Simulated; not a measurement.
# YInAg2, r2SCAN with spin-orbit coupling: a self-consistent calculation at fixed positions

Program: an electronic-structure code (development build), plane waves with its own PAW datasets. The cell is a known structure type with other elements put in, then strained and with its atoms displaced. It was generated, and needn't be a real material.

## Input

Lengths are in Å, energies in eV and positions fractional. Keys for the starting density, mixing and convergence are left out.

```yaml
crystal:
  lattice:
    - [0.058691, 3.567646, 3.552259]
    - [3.565875, 0.038006, 3.572945]
    - [3.556027, 3.578484, 0.047854]
  atoms:
    - { symbol: "Y", position: [0.502138, 0.513508, 0.515972] }
    - { symbol: In, position: [0.994028, 0.025675, 0.057283] }
    - { symbol: Ag, position: [0.240621, 0.224015, 0.236343] }
    - { symbol: Ag, position: [0.740441, 0.726317, 0.7705] }
kpoints:
  mp_grid: { grid: [5, 5, 5], shift: [0.0, 0.0, 0.5] }
magnetization:
  noncollinear: true
  spin_orbit: true
scf:
  occupations: { method: gaussian, width: 0.2529 }
hamiltonian:
  pseudopotentials: { kind: paw_fr }
  xc: r2scan
basis:
  ecutwfc: 500
```

## Result

- Free energy: -24650.9682 eV per cell, -6162.7421 eV per atom (its zero depends on the PAW datasets)
- Energy extrapolated to zero smearing: -24650.9475 eV per cell
- Valence electrons: 62
- k-points at the start of the run: 63
- Spin: spinor wavefunctions, with every site's spin moment under 0.01 μB

Electrons near each atom are the smooth valence density's integral over a sphere (radii in Å: Y 1.40, In 1.40, Ag 1.40). The spheres may overlap, only waves up to 11 Å⁻¹ are summed, and the values aren't ionic charges.

| Atom | Electrons |
|---|---|
| Y 1 | 8.81 |
| In 2 | 11.50 |
| Ag 3 | 18.17 |
| Ag 4 | 18.13 |

Long-wave Fourier components of the smooth valence density, as the integral over the cell of the density times exp(-iG·r), in electrons:

| h k l | d, Å | Re | Im |
|---|---|---|---|
| 1 1 1 | 4.145 | -1.84 | -3.71 |
| 0 1 0 | 4.086 | 2.63 | -0.88 |
| 0 0 1 | 4.071 | 5.17 | -2.70 |
| 1 0 0 | 4.054 | 2.50 | 0.46 |
| 1 0 1 | 3.554 | -13.7 | -4.52 |
| 1 1 0 | 3.538 | -12.8 | -7.71 |
| 0 1 1 | 3.531 | -14.1 | -9.19 |
| 1 2 1 | 2.524 | 29.4 | 2.50 |
| 1 1 2 | 2.522 | 29.1 | -2.26 |
| 2 1 1 | 2.517 | 30.7 | 1.86 |
| 0 1 -1 | 2.498 | 31.4 | 5.10 |
| 1 -1 0 | 2.488 | 31.6 | -0.56 |
| 1 0 -1 | 2.475 | 30.9 | 4.47 |
| 2 1 2 | 2.157 | 4.40 | -1.84 |

This state isn't known to be the ground state.
